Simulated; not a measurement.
# Rb3Sn2As4, PBE with spin-orbit coupling: a self-consistent calculation at fixed positions

Program: an electronic-structure code (development build), plane waves with its own PAW datasets. The cell is a crystal's, with a point defect. It was generated, and needn't be a real material.

## Input

Lengths are in Å, energies in eV and positions fractional. Keys for the starting density, mixing and convergence are left out.

```yaml
crystal:
  lattice:
    - [-0.139337, 0.16721, 7.084405]
    - [7.142854, -3.58203, 3.312191]
    - [7.342228, 3.694581, -3.592672]
  atoms:
    - { symbol: Rb, position: [0.339782, 0.023782, 0.669101] }
    - { symbol: Rb, position: [0.123639, 0.72772, 0.018885] }
    - { symbol: Rb, position: [0.838881, 0.323675, 0.017566] }
    - { symbol: Sn, position: [0.253657, 0.509874, 0.460136] }
    - { symbol: Sn, position: [0.703438, 0.546179, 0.50815] }
    - { symbol: As, position: [0.299838, 0.814987, 0.357867] }
    - { symbol: As, position: [0.671381, 0.224685, 0.616911] }
    - { symbol: As, position: [0.190376, 0.389931, 0.779531] }
    - { symbol: As, position: [0.804789, 0.561413, 0.205487] }
kpoints:
  mp_grid: { grid: [4, 3, 3], shift: [0.5, 0.5, 0.5] }
magnetization:
  noncollinear: true
  spin_orbit: true
scf:
  occupations: { method: methfessel_paxton, width: 0.0218 }
hamiltonian:
  pseudopotentials: { kind: paw_fr }
  xc: pbe
basis:
  ecutwfc: 420
```

## Result

- Free energy: -41281.6284 eV per cell, -4586.8476 eV per atom (its zero depends on the PAW datasets)
- Energy extrapolated to zero smearing: -41281.6284 eV per cell
- Valence electrons: 115
- k-points at the start of the run: 18
- Spin: spinor wavefunctions, with every site's spin moment under 0.01 μB

Electrons near each atom are the smooth valence density's integral over a sphere (radii in Å: Rb 1.40, Sn 1.40, As 1.40). The spheres may overlap, only waves up to 11 Å⁻¹ are summed, and the values aren't ionic charges.

| Atom | Electrons |
|---|---|
| Rb 1 | 7.45 |
| Rb 2 | 7.48 |
| Rb 3 | 7.47 |
| Sn 4 | 12.32 |
| Sn 5 | 12.36 |
| As 6 | 14.21 |
| As 7 | 14.10 |
| As 8 | 13.83 |
| As 9 | 13.86 |

Long-wave Fourier components of the smooth valence density, as its integral over the cell times exp(-iG·r), in electrons:

| h k l | d, Å | Re | Im |
|---|---|---|---|
| 0 1 1 | 7.238 | 39.5 | 7.49 |
| 0 0 1 | 6.662 | -25.5 | 1.06 |
| 0 1 0 | 6.569 | -36.5 | -0.75 |
| 1 0 -1 | 6.457 | 15.7 | 9.76 |
| 1 1 0 | 6.259 | 4.35 | -10.1 |
| 1 0 0 | 5.253 | 0.14 | -5.85 |
| 1 1 -1 | 5.007 | 9.78 | 8.61 |
| 1 -1 -1 | 4.287 | 16.5 | -3.79 |
| 1 1 1 | 4.217 | -28.5 | -7.26 |
| 1 0 -2 | 4.196 | -35.7 | 5.86 |
| 0 1 2 | 4.080 | -25.0 | 1.57 |
| 1 -1 -2 | 4.062 | 18.1 | -4.36 |
| 1 2 0 | 4.043 | 28.2 | 2.54 |
| 0 2 1 | 4.016 | -21.2 | 3.94 |

A later search on this cell and these settings reached a state 4.3 meV per atom lower, so the state above isn't the ground state.
